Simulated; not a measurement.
# Ba2Mg8Si6, LDA: a self-consistent calculation at fixed positions

Program: an electronic-structure code (development build), plane waves with its own PAW datasets. The cell is a slab in vacuum. It was generated, and needn't be a real material.

## Input

Lengths are in Å, energies in eV and positions fractional. Keys for the starting density, mixing and convergence are left out.

```yaml
crystal:
  lattice:
    - [4.59488, 0.0, 0.0]
    - [-0.005376, 4.568523, 0.0]
    - [0.0, 0.0, 32.31626404]
  atoms:
    - { symbol: Ba, position: [0.999763, 0.022612, 0.29998889] }
    - { symbol: Ba, position: [0.000948, 0.045958, 0.5584986] }
    - { symbol: Mg, position: [0.992214, 0.530407, 0.38381099] }
    - { symbol: Mg, position: [0.998285, 0.569977, 0.64305849] }
    - { symbol: Mg, position: [0.507222, 0.035293, 0.38317339] }
    - { symbol: Mg, position: [0.501476, 0.060717, 0.64416146] }
    - { symbol: Mg, position: [0.003061, 0.538649, 0.47774692] }
    - { symbol: Mg, position: [0.007161, 0.58217, 0.73697455] }
    - { symbol: Mg, position: [0.502871, 0.03796, 0.47790342] }
    - { symbol: Mg, position: [0.507319, 0.077611, 0.73681473] }
    - { symbol: Si, position: [0.002776, 0.029606, 0.42996663] }
    - { symbol: Si, position: [0.991254, 0.065445, 0.68943109] }
    - { symbol: Si, position: [0.50033, 0.521083, 0.3400509] }
    - { symbol: Si, position: [0.49793, 0.548925, 0.59839748] }
    - { symbol: Si, position: [0.487376, 0.509647, 0.26302545] }
    - { symbol: Si, position: [0.500634, 0.543895, 0.52195416] }
kpoints:
  mp_grid: { grid: [4, 4, 1], shift: [0.5, 0.0, 0.0] }
magnetization:
  spin_polarized: true
scf:
  occupations: { method: fermi_dirac }
hamiltonian:
  pseudopotentials: { kind: paw }
  xc: lda
efield:
  axis: 3
  dipole_correction: true
  amplitude: -0.057
basis:
  ecutwfc: 420
```

## Result

- Free energy: -30425.3596 eV per cell, -1901.5850 eV per atom (its zero depends on the PAW datasets)
- Energy extrapolated to zero smearing: -30425.2597 eV per cell
- Valence electrons: 124
- k-points at the start of the run: 8
- Spin: collinear, with every site's spin moment under 0.01 μB

Electrons near each atom are the smooth valence density's integral over a sphere (radii in Å: Ba 1.40, Mg 1.40, Si 1.40). The spheres may overlap, only waves up to 11 Å⁻¹ are summed, and the values aren't ionic charges.

| Atom | Electrons |
|---|---|
| Ba 1 | 7.38 |
| Ba 2 | 7.42 |
| Mg 3 | 9.05 |
| Mg 4 | 9.04 |
| Mg 5 | 9.05 |
| Mg 6 | 9.04 |
| Mg 7 | 9.04 |
| Mg 8 | 8.84 |
| Mg 9 | 9.04 |
| Mg 10 | 8.83 |
| Si 11 | 3.33 |
| Si 12 | 3.33 |
| Si 13 | 3.33 |
| Si 14 | 3.29 |
| Si 15 | 2.90 |
| Si 16 | 3.32 |

Long-wave Fourier components of the smooth valence density, as the integral over the cell of the density times exp(-iG·r), in electrons:

| h k l | d, Å | Re | Im |
|---|---|---|---|
| 0 0 1 | 32.316 | -75.4 | 11.1 |
| 0 0 2 | 16.158 | -4.35 | 1.52 |
| 0 0 3 | 10.772 | 23.6 | -17.5 |
| 0 0 4 | 8.079 | 2.72 | 11.1 |
| 0 0 5 | 6.463 | -10.0 | 2.34 |
| 0 0 6 | 5.386 | -0.48 | 1.65 |
| 0 0 7 | 4.617 | -11.0 | -10.2 |
| 1 0 0 | 4.595 | 7.17 | 0.82 |
| 0 1 0 | 4.569 | 7.09 | -1.66 |
| 1 0 1 | 4.549 | -4.65 | -0.35 |
| 1 0 -1 | 4.549 | -4.84 | -0.92 |
| 0 1 1 | 4.524 | -4.87 | 1.50 |
| 0 1 -1 | 4.524 | -4.23 | 0.55 |
| 1 0 2 | 4.420 | -0.60 | 0.06 |

This state isn't known to be the ground state.
